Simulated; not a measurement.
# Na2Se, a composed functional: a self-consistent calculation at fixed positions

Program: an electronic-structure code (development build), plane waves with its own PAW datasets. The cell is a known structure type with other elements put in, at an estimated volume. It was generated, and needn't be a real material.

## Input

Lengths are in Å, energies in eV and positions fractional. Keys for the starting density, mixing and convergence are left out.

```yaml
crystal:
  lattice:
    - [0.0, 3.343942, 3.343942]
    - [3.343942, 0.0, 3.343942]
    - [3.343942, 3.343942, 0.0]
  atoms:
    - { symbol: Na, position: [0.25, 0.25, 0.25] }
    - { symbol: Na, position: [0.75, 0.75, 0.75] }
    - { symbol: Se, position: [0.0, 0.0, 0.0] }
kpoints:
  mp_grid: { grid: [3, 3, 3], shift: [0, 0, 0] }
magnetization:
  spin_polarized: false
scf:
  occupations: { method: fermi_dirac, width: 0.015 }
hamiltonian:
  pseudopotentials: { kind: paw }
  xc:
    exchange: pbe
    correlation: pbe
    exx: { coeff: 0.264, omega: 0.31 }
basis:
  ecutwfc: 420
```

## Result

The hybrid ran on the mesh above. Its free energy and density were then corrected to a 5×5×5 mesh, by adding the change that a PBE run showed between the two meshes.

- Free energy: -8447.1587 eV per cell, -2815.7196 eV per atom (its zero depends on the PAW datasets)
- Valence electrons: 34
- k-points at the start of the run: 4
- Spin: not polarised

Electrons near each atom are the smooth valence density's integral over a sphere (radii in Å: Na 1.40, Se 1.40). The spheres may overlap, only waves up to 11 Å⁻¹ are summed, and the values aren't ionic charges.

| Atom | Electrons |
|---|---|
| Na 1 | 8.31 |
| Na 2 | 8.31 |
| Se 3 | 15.10 |

Long-wave Fourier components of the smooth valence density, as its integral over the cell times exp(-iG·r), in electrons:

| h k l | d, Å | Re | Im |
|---|---|---|---|
| 0 0 1 | 3.861 | 12.7 | 0.00 |
| 0 1 0 | 3.861 | 12.7 | 0.00 |
| 1 0 0 | 3.861 | 12.7 | 0.00 |
| 1 1 1 | 3.861 | 12.7 | 0.00 |
| 0 1 1 | 3.344 | -2.16 | 0.00 |
| 1 0 1 | 3.344 | -2.16 | 0.00 |
| 1 1 0 | 3.344 | -2.16 | 0.00 |
| 0 1 -1 | 2.365 | 20.9 | 0.00 |
| 1 0 -1 | 2.365 | 20.9 | 0.00 |
| 1 1 2 | 2.365 | 20.9 | 0.00 |
| 1 2 1 | 2.365 | 20.9 | 0.00 |
| 1 -1 0 | 2.365 | 20.9 | 0.00 |
| 2 1 1 | 2.365 | 20.9 | 0.00 |
| 1 1 -1 | 2.017 | 7.73 | 0.00 |

This state isn't known to be the ground state.
